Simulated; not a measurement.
# IrSi, revPBE: a self-consistent calculation at fixed positions

Program: an electronic-structure code (development build), plane waves with its own PAW datasets. The cell is a known structure type with other elements put in, at an estimated volume. It was generated, and needn't be a real material.

## Input

Lengths are in Å, energies in eV and positions fractional. Keys for the starting density, mixing and convergence are left out.

```yaml
crystal:
  lattice:
    - [2.95331116, 0.0, 0.0]
    - [0.0, 2.95331116, 0.0]
    - [0.0, 0.0, 2.95331116]
  atoms:
    - { symbol: Ir, position: [0.5, 0.5, 0.5] }
    - { symbol: Si, position: [0.0, 0.0, 0.0] }
kpoints:
  mp_grid: { grid: [6, 6, 6], shift: [0.5, 0.5, 0.5] }
magnetization:
  spin_polarized: false
scf:
  occupations: { method: fermi_dirac }
  lower_state_search: "off"
hamiltonian:
  pseudopotentials: { kind: paw }
  xc: revpbe
basis:
  ecutwfc: 420
```

## Result

- Free energy: -12583.3880 eV per cell, -6291.6940 eV per atom (its zero depends on the PAW datasets)
- Energy extrapolated to zero smearing: -12583.3537 eV per cell
- Valence electrons: 21
- k-points at the start of the run: 10
- Spin: not polarised

Electrons near each atom are the smooth valence density's integral over a sphere (radii in Å: Ir 1.40, Si 1.40). The spheres may overlap, only waves up to 11 Å⁻¹ are summed, and the values aren't ionic charges.

| Atom | Electrons |
|---|---|
| Ir 1 | 16.34 |
| Si 2 | 3.93 |

Long-wave Fourier components of the smooth valence density, as the integral over the cell of the density times exp(-iG·r), in electrons:

| h k l | d, Å | Re | Im |
|---|---|---|---|
| 0 0 1 | 2.953 | -8.81 | 0.00 |
| 0 1 0 | 2.953 | -8.81 | 0.00 |
| 1 0 0 | 2.953 | -8.81 | 0.00 |
| 0 1 1 | 2.088 | 6.21 | 0.00 |
| 0 1 -1 | 2.088 | 6.21 | 0.00 |
| 1 0 1 | 2.088 | 6.21 | 0.00 |
| 1 0 -1 | 2.088 | 6.21 | 0.00 |
| 1 1 0 | 2.088 | 6.21 | 0.00 |
| 1 -1 0 | 2.088 | 6.21 | 0.00 |
| 1 1 1 | 1.705 | -4.21 | 0.00 |
| 1 1 -1 | 1.705 | -4.21 | 0.00 |
| 1 -1 1 | 1.705 | -4.21 | 0.00 |
| 1 -1 -1 | 1.705 | -4.21 | 0.00 |
| 0 0 2 | 1.477 | 2.52 | 0.00 |

This state isn't known to be the ground state.
